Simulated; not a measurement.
# Si2Os2H, PBEsol: a self-consistent calculation at fixed positions

Program: an electronic-structure code (development build), plane waves with its own PAW datasets. The cell is a known structure type with other elements put in, then strained and with its atoms displaced. It was generated, and needn't be a real material.

## Input

Lengths are in Å, energies in eV and positions fractional. Keys for the starting density, mixing and convergence are left out.

```yaml
crystal:
  lattice:
    - [-0.037569, 3.698106, 0.028656]
    - [3.759116, -0.037569, -0.002617]
    - [1.86384, 1.796689, -4.334654]
  atoms:
    - { symbol: Si, position: [0.409207, 0.398075, 0.213242] }
    - { symbol: Si, position: [0.600692, 0.658076, 0.729186] }
    - { symbol: Os, position: [0.76061, 0.240684, 0.536592] }
    - { symbol: Os, position: [0.239891, 0.784072, 0.497599] }
    - { symbol: H, position: [0.956679, 0.014976, 0.95058] }
kpoints:
  mp_grid: { grid: [5, 5, 4], shift: [0.5, 0.0, 0.5] }
magnetization:
  spin_polarized: false
scf:
  occupations: { method: cold, width: 0.0148 }
  lower_state_search: "off"
hamiltonian:
  pseudopotentials: { kind: paw }
  xc: pbesol
basis:
  ecutwfc: 420
```

## Result

- Free energy: -23753.8707 eV per cell, -4750.7741 eV per atom (its zero depends on the PAW datasets)
- Energy extrapolated to zero smearing: -23753.8707 eV per cell
- Valence electrons: 41
- k-points at the start of the run: 50
- Spin: not polarised

Electrons near each atom are the smooth valence density's integral over a sphere (radii in Å: Si 1.40, Os 1.40, H 0.66). The spheres may overlap, only waves up to 11 Å⁻¹ are summed, and the values aren't ionic charges.

| Atom | Electrons |
|---|---|
| Si 1 | 4.73 |
| Si 2 | 6.31 |
| Os 3 | 15.92 |
| Os 4 | 15.97 |
| H 5 | 0.45 |

Long-wave Fourier components of the smooth valence density, as its integral over the cell times exp(-iG·r), in electrons:

| h k l | d, Å | Re | Im |
|---|---|---|---|
| 0 0 1 | 4.347 | -22.9 | 2.88 |
| 0 1 1 | 3.451 | -2.08 | 0.12 |
| 0 1 0 | 3.449 | 1.39 | 0.16 |
| 1 0 0 | 3.421 | -0.62 | 0.28 |
| 1 0 1 | 3.384 | -5.06 | 0.44 |
| 1 -1 0 | 2.663 | -13.6 | -0.73 |
| 1 1 1 | 2.610 | -13.4 | 3.17 |
| 1 0 -1 | 2.298 | 1.67 | 0.02 |
| 0 1 2 | 2.296 | -0.38 | 0.67 |
| 0 1 -1 | 2.294 | -2.33 | -0.43 |
| 1 -1 -1 | 2.283 | 13.2 | 2.32 |
| 1 0 2 | 2.264 | 4.58 | -0.31 |
| 1 -1 1 | 2.259 | 12.1 | -0.12 |
| 1 1 0 | 2.248 | 12.9 | -1.00 |

This state isn't known to be the ground state.
